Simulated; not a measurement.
# HBAsCa, r2SCAN: a self-consistent calculation at fixed positions

Program: an electronic-structure code (development build), plane waves with its own PAW datasets. The cell is a known structure type with other elements put in, at an estimated volume. It was generated, and needn't be a real material.

## Input

Lengths are in Å, energies in eV and positions fractional. Keys for the starting density, mixing and convergence are left out.

```yaml
crystal:
  lattice:
    - [3.93273, 0.0, 0.0]
    - [-1.966365, 3.405848, 0.0]
    - [0.0, 0.0, 4.578428]
  atoms:
    - { symbol: H, position: [0.6667, 0.3333, 0.925] }
    - { symbol: B, position: [0.3333, 0.6667, 0.4337] }
    - { symbol: As, position: [0.6667, 0.3333, 0.5568] }
    - { symbol: Ca, position: [0.0, 0.0, 0.0] }
kpoints:
  mp_grid: { grid: [5, 5, 4], shift: [0.0, 0.0, 0.0] }
magnetization:
  spin_polarized: false
scf:
  occupations: { method: fermi_dirac }
  lower_state_search: "off"
hamiltonian:
  pseudopotentials: { kind: paw }
  xc: r2scan
basis:
  ecutwfc: 500
```

## Result

- Free energy: -6858.1334 eV per cell, -1714.5334 eV per atom (its zero depends on the PAW datasets)
- Energy extrapolated to zero smearing: -6858.1144 eV per cell
- Valence electrons: 29
- k-points at the start of the run: 33
- Spin: not polarised

Electrons near each atom are the smooth valence density's integral over a sphere (radii in Å: H 0.66, B 1.15, As 1.40, Ca 1.40). The spheres may overlap, only waves up to 11 Å⁻¹ are summed, and the values aren't ionic charges.

| Atom | Electrons |
|---|---|
| H 1 | 0.70 |
| B 2 | 2.42 |
| As 3 | 14.18 |
| Ca 4 | 8.44 |

Long-wave Fourier components of the smooth valence density, as its integral over the cell times exp(-iG·r), in electrons:

| h k l | d, Å | Re | Im |
|---|---|---|---|
| 0 0 1 | 4.578 | -5.41 | 3.76 |
| 0 1 0 | 3.406 | -0.46 | -8.56 |
| 1 0 0 | 3.406 | -0.46 | 8.56 |
| 1 -1 0 | 3.406 | -0.46 | -8.56 |
| 0 1 1 | 2.733 | 13.2 | 4.76 |
| 0 1 -1 | 2.733 | 6.22 | 7.80 |
| 1 0 1 | 2.733 | 6.22 | -7.80 |
| 1 0 -1 | 2.733 | 13.2 | -4.76 |
| 1 -1 1 | 2.733 | 13.3 | 4.75 |
| 1 -1 -1 | 2.733 | 6.23 | 7.80 |
| 0 0 2 | 2.289 | 11.1 | -4.51 |
| 1 1 0 | 1.966 | 11.3 | 0.00 |
| 1 -2 0 | 1.966 | 11.3 | 0.00 |
| 2 -1 0 | 1.966 | 11.3 | 0.00 |

This state isn't known to be the ground state.
